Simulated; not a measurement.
# Na2Bi2Al2, PBE: a self-consistent calculation at fixed positions

Program: an electronic-structure code (development build), plane waves with its own PAW datasets. The cell is a known structure type with other elements put in, at an estimated volume. It was generated, and needn't be a real material.

## Input

Lengths are in Å, energies in eV and positions fractional. Keys for the starting density, mixing and convergence are left out.

```yaml
crystal:
  lattice:
    - [4.449824, 0.0, 0.0]
    - [0.0, 4.449824, 0.0]
    - [0.0, 0.0, 7.936801]
  atoms:
    - { symbol: Na, position: [0.25, 0.25, 0.618] }
    - { symbol: Na, position: [0.75, 0.75, 0.382] }
    - { symbol: Bi, position: [0.25, 0.25, 0.217] }
    - { symbol: Bi, position: [0.75, 0.75, 0.783] }
    - { symbol: Al, position: [0.75, 0.25, 0.0] }
    - { symbol: Al, position: [0.25, 0.75, 0.0] }
kpoints:
  mp_grid: { grid: [4, 4, 3], shift: [0.5, 0.5, 0.5] }
magnetization:
  spin_polarized: false
scf:
  occupations: { method: fermi_dirac, width: 0.0146 }
  lower_state_search: "off"
hamiltonian:
  pseudopotentials: { kind: paw }
  xc: pbe
basis:
  ecutwfc: 420
```

## Result

- Free energy: -28840.6659 eV per cell, -4806.7776 eV per atom (its zero depends on the PAW datasets)
- Energy extrapolated to zero smearing: -28840.6608 eV per cell
- Valence electrons: 54
- k-points at the start of the run: 6
- Spin: not polarised

Electrons near each atom are the smooth valence density's integral over a sphere (radii in Å: Na 1.40, Bi 1.40, Al 1.40). The spheres may overlap, only waves up to 11 Å⁻¹ are summed, and the values aren't ionic charges.

| Atom | Electrons |
|---|---|
| Na 1 | 8.25 |
| Na 2 | 8.25 |
| Bi 3 | 13.00 |
| Bi 4 | 13.00 |
| Al 5 | 2.04 |
| Al 6 | 2.04 |

Long-wave Fourier components of the smooth valence density, as its integral over the cell times exp(-iG·r), in electrons:

| h k l | d, Å | Re | Im |
|---|---|---|---|
| 0 0 1 | 7.937 | -2.10 | 0.00 |
| 0 0 2 | 3.968 | -15.0 | 0.00 |
| 0 1 1 | 3.881 | -9.78 | 0.00 |
| 0 1 -1 | 3.881 | 9.78 | 0.00 |
| 1 0 1 | 3.881 | -9.78 | 0.00 |
| 1 0 -1 | 3.881 | 9.78 | 0.00 |
| 1 1 0 | 3.147 | -28.9 | 0.00 |
| 1 -1 0 | 3.147 | 28.9 | 0.00 |
| 0 1 2 | 2.962 | -19.4 | 0.00 |
| 0 1 -2 | 2.962 | 19.4 | 0.00 |
| 1 0 2 | 2.962 | -19.4 | 0.00 |
| 1 0 -2 | 2.962 | 19.4 | 0.00 |
| 1 1 1 | 2.925 | 7.40 | 0.00 |
| 1 1 -1 | 2.925 | 7.40 | 0.00 |

This state isn't known to be the ground state.
